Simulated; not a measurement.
# Ba2Tl3O4Cl2, a composed functional: a self-consistent calculation at fixed positions

Program: an electronic-structure code (development build), plane waves with its own PAW datasets. The cell is a known structure type with other elements put in, at an estimated volume. It was generated, and needn't be a real material.

## Input

Lengths are in Å, energies in eV and positions fractional. Keys for the starting density, mixing and convergence are left out.

```yaml
crystal:
  lattice:
    - [0.0, 5.989343, 0.0]
    - [5.989343, 0.0, 0.0]
    - [2.994672, 2.994672, -7.495093]
  atoms:
    - { symbol: Ba, position: [0.36, 0.36, 0.28] }
    - { symbol: Ba, position: [0.64, 0.64, 0.72] }
    - { symbol: Tl, position: [0.5, 0.0, 0.0] }
    - { symbol: Tl, position: [0.0, 0.5, 0.0] }
    - { symbol: Tl, position: [0.0, 0.0, 0.0] }
    - { symbol: O, position: [0.25, 0.25, 0.0] }
    - { symbol: O, position: [0.25, 0.75, 0.0] }
    - { symbol: O, position: [0.75, 0.75, 0.0] }
    - { symbol: O, position: [0.75, 0.25, 0.0] }
    - { symbol: Cl, position: [0.75, 0.25, 0.5] }
    - { symbol: Cl, position: [0.25, 0.75, 0.5] }
kpoints:
  mp_grid: { grid: [3, 3, 3], shift: [0.0, 0.0, 0.5] }
magnetization:
  spin_polarized: false
scf:
  occupations: { method: gaussian, width: 0.0112 }
  lower_state_search: "off"
hamiltonian:
  pseudopotentials: { kind: paw }
  xc: { exchange: { b88: 0.64, slater: 0.36 }, correlation: pbe }
basis:
  ecutwfc: 420
```

## Result

- Free energy: -50120.3465 eV per cell, -4556.3951 eV per atom (its zero depends on the PAW datasets)
- Energy extrapolated to zero smearing: -50120.3456 eV per cell
- Valence electrons: 97
- k-points at the start of the run: 6
- Spin: not polarised

Electrons near each atom are the smooth valence density's integral over a sphere (radii in Å: Ba 1.40, Tl 1.40, O 0.95, Cl 1.28). The spheres may overlap, only waves up to 11 Å⁻¹ are summed, and the values aren't ionic charges.

| Atom | Electrons |
|---|---|
| Ba 1 | 7.30 |
| Ba 2 | 7.30 |
| Tl 3 | 11.68 |
| Tl 4 | 11.68 |
| Tl 5 | 11.67 |
| O 6 | 5.67 |
| O 7 | 5.67 |
| O 8 | 5.67 |
| O 9 | 5.67 |
| Cl 10 | 6.15 |
| Cl 11 | 6.15 |

Long-wave Fourier components of the smooth valence density, as its integral over the cell times exp(-iG·r), in electrons:

| h k l | d, Å | Re | Im |
|---|---|---|---|
| 0 0 1 | 7.495 | 42.1 | 0.00 |
| 0 1 1 | 5.562 | 1.65 | 0.00 |
| 1 0 1 | 5.562 | 1.65 | 0.00 |
| 0 1 0 | 5.562 | 1.65 | 0.00 |
| 1 0 0 | 5.562 | 1.65 | 0.00 |
| 1 -1 0 | 4.235 | -8.34 | 0.00 |
| 1 1 1 | 4.235 | -8.34 | 0.00 |
| 0 1 2 | 3.837 | 17.1 | 0.00 |
| 1 0 2 | 3.837 | 17.1 | 0.00 |
| 0 1 -1 | 3.837 | 17.1 | 0.00 |
| 1 0 -1 | 3.837 | 17.1 | 0.00 |
| 0 0 2 | 3.748 | 45.7 | 0.00 |
| 1 1 2 | 3.687 | -0.96 | 0.00 |
| 1 1 0 | 3.687 | -0.96 | 0.00 |

This state isn't known to be the ground state.
